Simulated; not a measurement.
# B4Ir2, a composed functional: a self-consistent calculation at fixed positions

Program: an electronic-structure code (development build), plane waves with its own PAW datasets. The cell is a known structure type with other elements put in, then strained and with its atoms displaced. It was generated, and needn't be a real material.

## Input

Lengths are in Å, energies in eV and positions fractional. Keys for the starting density, mixing and convergence are left out.

```yaml
crystal:
  lattice:
    - [4.813763, -0.026512, 0.024553]
    - [-0.016352, 2.949575, 0.017136]
    - [0.021382, 0.024193, 4.188999]
  atoms:
    - { symbol: B, position: [0.065237, 0.267507, 0.654661] }
    - { symbol: B, position: [0.458476, 0.248006, 0.647387] }
    - { symbol: B, position: [0.578155, 0.765074, 0.318974] }
    - { symbol: B, position: [0.973341, 0.75399, 0.34993] }
    - { symbol: Ir, position: [0.223316, 0.269604, 0.158787] }
    - { symbol: Ir, position: [0.756459, 0.768875, 0.889498] }
kpoints:
  mp_grid: { grid: [3, 4, 3], shift: [0, 0, 0] }
magnetization:
  spin_polarized: false
scf:
  occupations: { method: methfessel_paxton, width: 0.0162 }
hamiltonian:
  pseudopotentials: { kind: paw }
  xc: { preset: r2scan0, exx: 0.343 }
basis:
  ecutwfc: 500
```

## Result

The hybrid ran on the mesh above. Its free energy and density were then corrected to a 4×6×4 mesh, by adding the change that an r2SCAN run showed between the two meshes.

- Free energy: -24512.0566 eV per cell, -4085.3428 eV per atom (its zero depends on the PAW datasets)
- Valence electrons: 46
- k-points at the start of the run: 19
- Spin: not polarised

Electrons near each atom are the smooth valence density's integral over a sphere (radii in Å: B 1.15, Ir 1.40). The spheres may overlap, only waves up to 11 Å⁻¹ are summed, and the values aren't ionic charges.

| Atom | Electrons |
|---|---|
| B 1 | 3.05 |
| B 2 | 2.86 |
| B 3 | 3.04 |
| B 4 | 3.32 |
| Ir 5 | 16.51 |
| Ir 6 | 16.45 |

Long-wave Fourier components of the smooth valence density, as its integral over the cell times exp(-iG·r), in electrons:

| h k l | d, Å | Re | Im |
|---|---|---|---|
| 1 0 0 | 4.813 | 2.96 | 0.13 |
| 0 0 1 | 4.189 | 12.5 | -2.76 |
| 1 0 1 | 3.176 | -12.7 | 1.38 |
| 1 0 -1 | 3.144 | 14.7 | 3.87 |
| 0 1 0 | 2.949 | -0.01 | 0.03 |
| 1 -1 0 | 2.527 | 17.0 | 2.91 |
| 1 1 0 | 2.502 | -17.4 | 1.17 |
| 0 1 1 | 2.425 | -8.27 | 3.21 |
| 2 0 0 | 2.407 | -12.3 | -2.63 |
| 0 1 -1 | 2.398 | 8.60 | 0.72 |
| 1 -1 -1 | 2.168 | 6.75 | 2.70 |
| 1 1 1 | 2.163 | -8.82 | 1.76 |
| 1 -1 1 | 2.160 | 9.17 | 0.43 |
| 1 1 -1 | 2.134 | -6.90 | -0.91 |

This state isn't known to be the ground state.
